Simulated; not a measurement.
# Ge4Dy2Al4, r2SCAN +U: a self-consistent calculation at fixed positions

Program: an electronic-structure code (development build), plane waves with its own PAW datasets. The cell is a known structure type with other elements put in, at an estimated volume. It was generated, and needn't be a real material.

## Input

Lengths are in Å, energies in eV and positions fractional. Keys for the starting density, mixing and convergence are left out.

```yaml
crystal:
  lattice:
    - [4.2553642, 0.0, 0.0]
    - [-2.1276821, 3.68525723, 0.0]
    - [0.0, 0.0, 13.35889403]
  atoms:
    - { symbol: Ge, position: [0.3333, 0.6667, 0.12925] }
    - { symbol: Ge, position: [0.3333, 0.6667, 0.62925] }
    - { symbol: Ge, position: [0.6667, 0.3333, 0.37075] }
    - { symbol: Ge, position: [0.6667, 0.3333, 0.87075] }
    - { symbol: Dy, position: [0.0, 0.0, 0.0], spin: 5.0 }
    - { symbol: Dy, position: [0.0, 0.0, 0.5], spin: 5.0 }
    - { symbol: Al, position: [0.3333, 0.6667, 0.32295] }
    - { symbol: Al, position: [0.3333, 0.6667, 0.82295] }
    - { symbol: Al, position: [0.6667, 0.3333, 0.17705] }
    - { symbol: Al, position: [0.6667, 0.3333, 0.67705] }
kpoints:
  mp_grid: { grid: [5, 5, 2], shift: [0.0, 0.0, 0.5] }
magnetization:
  spin_polarized: true
scf:
  occupations: { method: methfessel_paxton, width: 0.0594 }
hamiltonian:
  pseudopotentials: { kind: paw }
  xc: r2scan
  hubbard:
    projectors: all-electron-ortho-atomic
    sites: [{ species: Dy, l: f, u_eff: 5.32 }]
basis:
  ecutwfc: 500
```

## Result

- Free energy: -40613.8404 eV per cell, -4061.3840 eV per atom (its zero depends on the PAW datasets)
- Energy extrapolated to zero smearing: -40613.8404 eV per cell
- Valence electrons: 108
- k-points at the start of the run: 25 (the crystal's symmetry wasn't imposed)
- Spin: collinear
- Total spin moment of the cell: about 10.2 μB

Electrons near each atom are the smooth valence density's integral over a sphere (radii in Å: Ge 1.40, Dy 1.40, Al 1.40). The spheres may overlap, only waves up to 11 Å⁻¹ are summed, and the values aren't ionic charges. The spin moments are the program's own, from other spheres that don't overlap.

| Atom | Electrons | Spin moment, μB |
|---|---|---|
| Ge 1 | 13.27 | -0.02 |
| Ge 2 | 13.27 | -0.02 |
| Ge 3 | 13.27 | -0.02 |
| Ge 4 | 13.27 | -0.02 |
| Dy 5 | 17.67 | 5.09 |
| Dy 6 | 17.67 | 5.09 |
| Al 7 | 2.15 | -0.01 |
| Al 8 | 2.15 | -0.01 |
| Al 9 | 2.15 | -0.01 |
| Al 10 | 2.15 | -0.01 |

Long-wave Fourier components of the smooth valence density, as its integral over the cell times exp(-iG·r), in electrons:

| h k l | d, Å | Re | Im |
|---|---|---|---|
| 0 0 2 | 6.679 | 27.5 | 0.00 |
| 0 1 0 | 3.685 | 4.82 | 0.00 |
| 1 0 0 | 3.685 | 4.82 | 0.00 |
| 1 -1 0 | 3.685 | 4.79 | 0.00 |
| 0 0 4 | 3.340 | -15.2 | 0.00 |
| 0 1 2 | 3.227 | 61.4 | 0.00 |
| 0 1 -2 | 3.227 | -5.37 | 0.00 |
| 1 0 2 | 3.227 | -5.37 | 0.00 |
| 1 0 -2 | 3.227 | 61.4 | 0.00 |
| 1 -1 2 | 3.227 | 61.4 | 0.00 |
| 1 -1 -2 | 3.227 | -5.38 | 0.00 |
| 0 1 4 | 2.475 | 35.5 | 0.00 |
| 0 1 -4 | 2.475 | 41.3 | 0.00 |
| 1 0 4 | 2.475 | 41.3 | 0.00 |

This state isn't known to be the ground state. An open f shell has many self-consistent states, and a run often ends in a higher one.
